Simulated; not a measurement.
# Co2Hf4, PBEsol with spin-orbit coupling: a self-consistent calculation at fixed positions

Program: an electronic-structure code (development build), plane waves with its own PAW datasets. The cell is a known structure type with other elements put in, then strained and with its atoms displaced. It was generated, and needn't be a real material.

## Input

Lengths are in Å, energies in eV and positions fractional. Keys for the starting density, mixing and convergence are left out.

```yaml
crystal:
  lattice:
    - [-3.28693, 3.208549, 2.683393]
    - [3.261488, -3.174106, 2.610361]
    - [3.353805, 3.240981, -2.641388]
  atoms:
    - { symbol: Co, position: [0.267845, 0.282822, 0.999364] }
    - { symbol: Co, position: [0.726329, 0.699817, 0.950703] }
    - { symbol: Hf, position: [0.651083, 0.128119, 0.797316] }
    - { symbol: Hf, position: [0.207384, 0.355489, 0.581545] }
    - { symbol: Hf, position: [0.299169, 0.808049, 0.198761] }
    - { symbol: Hf, position: [0.873932, 0.679648, 0.506402] }
kpoints:
  mp_grid: { grid: [5, 5, 4], shift: [0.0, 0.5, 0.5] }
magnetization:
  noncollinear: true
  spin_orbit: true
scf:
  occupations: { method: gaussian, width: 0.1517 }
hamiltonian:
  pseudopotentials: { kind: paw_fr }
  xc: pbesol
basis:
  ecutwfc: 420
```

## Result

- Free energy: -72651.6902 eV per cell, -12108.6150 eV per atom (its zero depends on the PAW datasets)
- Energy extrapolated to zero smearing: -72651.6408 eV per cell
- Valence electrons: 138
- k-points at the start of the run: 50
- Spin: spinor wavefunctions, with every site's spin moment under 0.01 μB

Electrons near each atom are the smooth valence density's integral over a sphere (radii in Å: Co 1.39, Hf 1.40). The spheres may overlap, only waves up to 11 Å⁻¹ are summed, and the values aren't ionic charges.

| Atom | Electrons |
|---|---|
| Co 1 | 16.98 |
| Co 2 | 17.04 |
| Hf 3 | 24.05 |
| Hf 4 | 24.28 |
| Hf 5 | 24.04 |
| Hf 6 | 23.98 |

Long-wave Fourier components of the smooth valence density, as its integral over the cell times exp(-iG·r), in electrons:

| h k l | d, Å | Re | Im |
|---|---|---|---|
| 0 0 1 | 4.665 | 1.81 | 16.3 |
| 1 -1 0 | 4.570 | 6.93 | -2.10 |
| 1 0 -1 | 4.152 | 1.44 | 3.60 |
| 1 0 0 | 4.118 | -2.10 | -8.20 |
| 0 1 0 | 4.113 | -7.29 | 6.36 |
| 0 1 -1 | 4.065 | -16.4 | -2.47 |
| 1 -1 -1 | 3.307 | 7.96 | -5.74 |
| 1 -1 1 | 3.224 | -10.6 | 13.6 |
| 1 1 -1 | 2.647 | 37.2 | 9.61 |
| 1 0 -2 | 2.591 | 56.2 | 10.0 |
| 0 1 1 | 2.586 | 40.7 | -3.98 |
| 2 -1 -1 | 2.571 | -50.3 | 0.64 |
| 1 0 1 | 2.566 | -44.0 | -1.79 |
| 0 1 -2 | 2.550 | -29.3 | -6.31 |

This state isn't known to be the ground state.
